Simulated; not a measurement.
# Nb3S6, PBE: a self-consistent calculation at fixed positions

Program: an electronic-structure code (development build), plane waves with its own PAW datasets. The cell is a slab in vacuum. It was generated, and needn't be a real material.

## Input

Lengths are in Å, energies in eV and positions fractional. Keys for the starting density, mixing and convergence are left out.

```yaml
crystal:
  lattice:
    - [3.354425, 0.0, 0.0]
    - [1.814882, -2.861205, 0.0]
    - [0.0, 0.0, 31.371621]
  atoms:
    - { symbol: Nb, position: [0.802966, 0.890198, 0.094038] }
    - { symbol: Nb, position: [0.432293, 0.591957, 0.293827] }
    - { symbol: Nb, position: [0.07846, 0.293447, 0.489054] }
    - { symbol: S, position: [0.19014, 0.159961, 0.05206] }
    - { symbol: S, position: [0.717331, 0.935597, 0.246749] }
    - { symbol: S, position: [0.417611, 0.668516, 0.438308] }
    - { symbol: S, position: [0.516315, 0.50801, 0.152774] }
    - { symbol: S, position: [0.982145, 0.29094, 0.337646] }
    - { symbol: S, position: [0.604366, 0.052646, 0.539119] }
kpoints:
  mp_grid: { grid: [6, 6, 1], shift: [0.5, 0.0, 0.0] }
magnetization:
  spin_polarized: false
scf:
  occupations: { method: fermi_dirac }
  lower_state_search: "off"
hamiltonian:
  pseudopotentials: { kind: paw }
  xc: pbe
basis:
  ecutwfc: 420
```

## Result

- Free energy: -19075.7118 eV per cell, -2119.5235 eV per atom (its zero depends on the PAW datasets)
- Energy extrapolated to zero smearing: -19075.6030 eV per cell
- Valence electrons: 75
- k-points at the start of the run: 18
- Spin: not polarised

Electrons near each atom are the smooth valence density's integral over a sphere (radii in Å: Nb 1.40, S 1.32). The spheres may overlap, only waves up to 11 Å⁻¹ are summed, and the values aren't ionic charges.

| Atom | Electrons |
|---|---|
| Nb 1 | 11.59 |
| Nb 2 | 11.91 |
| Nb 3 | 11.60 |
| S 4 | 5.72 |
| S 5 | 5.50 |
| S 6 | 5.41 |
| S 7 | 5.19 |
| S 8 | 5.76 |
| S 9 | 5.51 |

Long-wave Fourier components of the smooth valence density, as the integral over the cell of the density times exp(-iG·r), in electrons:

| h k l | d, Å | Re | Im |
|---|---|---|---|
| 0 0 1 | 31.372 | -10.9 | -39.1 |
| 0 0 2 | 15.686 | 9.99 | -6.08 |
| 0 0 3 | 10.457 | -8.84 | -8.51 |
| 0 0 4 | 7.843 | 10.6 | -19.9 |
| 0 0 5 | 6.274 | -32.8 | -8.12 |
| 0 0 6 | 5.229 | 0.27 | 13.8 |
| 0 0 7 | 4.482 | -2.48 | -1.30 |
| 0 0 8 | 3.921 | -2.80 | 1.50 |
| 0 0 9 | 3.486 | -3.54 | 4.92 |
| 0 0 10 | 3.137 | 4.04 | 4.43 |
| 1 1 0 | 2.954 | -0.42 | -1.72 |
| 1 1 1 | 2.941 | 0.46 | 2.90 |
| 1 1 -1 | 2.941 | 0.34 | 14.2 |
| 1 1 2 | 2.903 | -1.57 | 2.42 |

This state isn't known to be the ground state.
